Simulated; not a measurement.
# Rb2F6Ge, a composed functional: a self-consistent calculation at fixed positions

Program: an electronic-structure code (development build), plane waves with its own PAW datasets. The cell is strained, with displaced atoms. It was generated, and needn't be a real material.

## Input

Lengths are in Å, energies in eV and positions fractional. Keys for the starting density, mixing and convergence are left out.

```yaml
crystal:
  lattice:
    - [6.039845, 0.002338, 0.079119]
    - [-3.017897, 5.173457, -0.030849]
    - [0.065117, 0.008278, 4.839427]
  atoms:
    - { symbol: Rb, position: [0.330945, 0.638285, 0.694678] }
    - { symbol: Rb, position: [0.679132, 0.361707, 0.293156] }
    - { symbol: F, position: [0.123051, 0.84988, 0.194429] }
    - { symbol: F, position: [0.151769, 0.267724, 0.18267] }
    - { symbol: F, position: [0.723655, 0.837413, 0.193584] }
    - { symbol: F, position: [0.832857, 0.158151, 0.790494] }
    - { symbol: F, position: [0.335275, 0.172052, 0.767779] }
    - { symbol: F, position: [0.834892, 0.695537, 0.781975] }
    - { symbol: Ge, position: [0.969637, 0.95676, 0.987928] }
kpoints:
  mp_grid: { grid: [4, 4, 4], shift: [0.0, 0.0, 0.0] }
magnetization:
  spin_polarized: false
scf:
  occupations: { method: fermi_dirac }
  lower_state_search: "off"
hamiltonian:
  pseudopotentials: { kind: paw }
  xc: { exchange: r2scan, correlation: pbesol }
basis:
  ecutwfc: 500
```

## Result

- Free energy: -15753.1547 eV per cell, -1750.3505 eV per atom (its zero depends on the PAW datasets)
- Energy extrapolated to zero smearing: -15753.1547 eV per cell
- Valence electrons: 74
- k-points at the start of the run: 36
- Spin: not polarised

Electrons near each atom are the smooth valence density's integral over a sphere (radii in Å: Rb 1.40, F 0.96, Ge 1.40). The spheres may overlap, only waves up to 11 Å⁻¹ are summed, and the values aren't ionic charges.

| Atom | Electrons |
|---|---|
| Rb 1 | 7.48 |
| Rb 2 | 7.46 |
| F 3 | 6.85 |
| F 4 | 6.76 |
| F 5 | 6.94 |
| F 6 | 6.72 |
| F 7 | 6.71 |
| F 8 | 6.85 |
| Ge 9 | 15.77 |

Long-wave Fourier components of the smooth valence density, as its integral over the cell times exp(-iG·r), in electrons:

| h k l | d, Å | Re | Im |
|---|---|---|---|
| 1 0 0 | 5.217 | 16.0 | 4.54 |
| 1 -1 0 | 5.214 | 20.1 | -3.43 |
| 0 1 0 | 5.175 | 13.8 | 2.14 |
| 0 0 1 | 4.838 | 18.3 | 1.77 |
| 1 0 1 | 3.592 | 15.7 | -0.40 |
| 1 -1 1 | 3.585 | 12.1 | -2.61 |
| 0 1 1 | 3.540 | 15.4 | 1.94 |
| 0 1 -1 | 3.528 | 13.4 | 3.42 |
| 1 -1 -1 | 3.510 | 17.3 | 1.86 |
| 1 0 -1 | 3.505 | 14.2 | 5.53 |
| 2 -1 0 | 3.019 | 8.80 | 0.55 |
| 1 1 0 | 2.996 | 6.52 | 5.88 |
| 1 -2 0 | 2.994 | 7.82 | -5.06 |
| 2 0 0 | 2.608 | -9.68 | 5.31 |

This state isn't known to be the ground state.
